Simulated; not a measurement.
# BaThO3, PBE: a self-consistent calculation at fixed positions

Program: an electronic-structure code (development build), plane waves with its own PAW datasets. The cell is strained, with displaced atoms. It was generated, and needn't be a real material.

## Input

Lengths are in Å, energies in eV and positions fractional. Keys for the starting density, mixing and convergence are left out.

```yaml
crystal:
  lattice:
    - [4.524893, 0.051996, -0.021993]
    - [0.051996, 4.561728, 0.012261]
    - [-0.021993, 0.012261, 4.587505]
  atoms:
    - { symbol: Ba, position: [0.027748, 0.014033, 0.034465] }
    - { symbol: Th, position: [0.514802, 0.490692, 0.495894] }
    - { symbol: O, position: [0.499398, 0.505615, 0.997293] }
    - { symbol: O, position: [0.976782, 0.49835, 0.514055] }
    - { symbol: O, position: [0.490441, 0.998712, 0.519915] }
kpoints:
  mp_grid: { grid: [4, 4, 4], shift: [0.0, 0.0, 0.5] }
magnetization:
  spin_polarized: false
scf:
  occupations: { method: fermi_dirac }
  lower_state_search: "off"
hamiltonian:
  pseudopotentials: { kind: paw }
  xc: pbe
basis:
  ecutwfc: 420
```

## Result

- Free energy: -20894.1295 eV per cell, -4178.8259 eV per atom (its zero depends on the PAW datasets)
- Energy extrapolated to zero smearing: -20894.1295 eV per cell
- Valence electrons: 40
- k-points at the start of the run: 32
- Spin: not polarised

Electrons near each atom are the smooth valence density's integral over a sphere (radii in Å: Ba 1.40, Th 1.40, O 0.95). The spheres may overlap, only waves up to 11 Å⁻¹ are summed, and the values aren't ionic charges.

| Atom | Electrons |
|---|---|
| Ba 1 | 7.29 |
| Th 2 | 8.94 |
| O 3 | 5.67 |
| O 4 | 5.72 |
| O 5 | 5.68 |

Long-wave Fourier components of the smooth valence density, as the integral over the cell of the density times exp(-iG·r), in electrons:

| h k l | d, Å | Re | Im |
|---|---|---|---|
| 0 0 1 | 4.587 | -6.79 | -0.19 |
| 0 1 0 | 4.561 | -6.71 | -0.76 |
| 1 0 0 | 4.524 | -6.81 | 0.07 |
| 1 1 0 | 3.249 | 3.61 | -2.42 |
| 0 1 1 | 3.243 | 3.47 | -0.49 |
| 1 0 -1 | 3.237 | 3.65 | -0.56 |
| 0 1 -1 | 3.225 | 3.59 | 0.73 |
| 1 0 1 | 3.205 | 3.23 | -2.44 |
| 1 -1 0 | 3.176 | 3.41 | -1.71 |
| 1 1 -1 | 2.655 | 12.0 | 1.69 |
| 1 1 1 | 2.648 | 11.8 | -1.21 |
| 1 -1 -1 | 2.624 | 11.9 | 2.62 |
| 1 -1 1 | 2.598 | 11.8 | -0.26 |
| 0 0 2 | 2.294 | 14.3 | -2.01 |

This state isn't known to be the ground state.
